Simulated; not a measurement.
# TeEr, PBE: a self-consistent calculation at fixed positions

Program: an electronic-structure code (development build), plane waves with its own PAW datasets. The cell is a known structure type with other elements put in, at an estimated volume. It was generated, and needn't be a real material.

## Input

Lengths are in Å, energies in eV and positions fractional. Keys for the starting density, mixing and convergence are left out.

```yaml
crystal:
  lattice:
    - [0.0, 3.253441, 3.253441]
    - [3.253441, 0.0, 3.253441]
    - [3.253441, 3.253441, 0.0]
  atoms:
    - { symbol: Te, position: [0.5, 0.5, 0.5] }
    - { symbol: Er, position: [0.0, 0.0, 0.0] }
kpoints:
  mp_grid: { grid: [5, 5, 5], shift: [0.0, 0.0, 0.0] }
magnetization:
  spin_polarized: false
scf:
  occupations: { method: fermi_dirac }
  lower_state_search: "off"
hamiltonian:
  pseudopotentials: { kind: paw }
  xc: pbe
basis:
  ecutwfc: 420
```

## Result

- Free energy: -19069.2191 eV per cell, -9534.6095 eV per atom (its zero depends on the PAW datasets)
- Energy extrapolated to zero smearing: -19068.9311 eV per cell
- Valence electrons: 38
- k-points at the start of the run: 10
- Spin: not polarised

Electrons near each atom are the smooth valence density's integral over a sphere (radii in Å: Te 1.40, Er 1.40). The spheres may overlap, only waves up to 11 Å⁻¹ are summed, and the values aren't ionic charges.

| Atom | Electrons |
|---|---|
| Te 1 | 14.22 |
| Er 2 | 19.91 |

Long-wave Fourier components of the smooth valence density, as its integral over the cell times exp(-iG·r), in electrons:

| h k l | d, Å | Re | Im |
|---|---|---|---|
| 0 1 0 | 3.757 | 5.26 | 0.00 |
| 1 0 0 | 3.757 | 5.26 | 0.00 |
| 0 0 1 | 3.757 | 5.26 | 0.00 |
| 1 1 1 | 3.757 | 5.26 | 0.00 |
| 1 1 0 | 3.253 | 25.4 | 0.00 |
| 0 1 1 | 3.253 | 25.4 | 0.00 |
| 1 0 1 | 3.253 | 25.4 | 0.00 |
| 1 -1 0 | 2.300 | 19.1 | 0.00 |
| 0 1 -1 | 2.300 | 19.1 | 0.00 |
| 1 0 -1 | 2.300 | 19.1 | 0.00 |
| 1 2 1 | 2.300 | 19.1 | 0.00 |
| 2 1 1 | 2.300 | 19.1 | 0.00 |
| 1 1 2 | 2.300 | 19.1 | 0.00 |
| 0 2 1 | 1.962 | 4.40 | 0.00 |

This state isn't known to be the ground state.
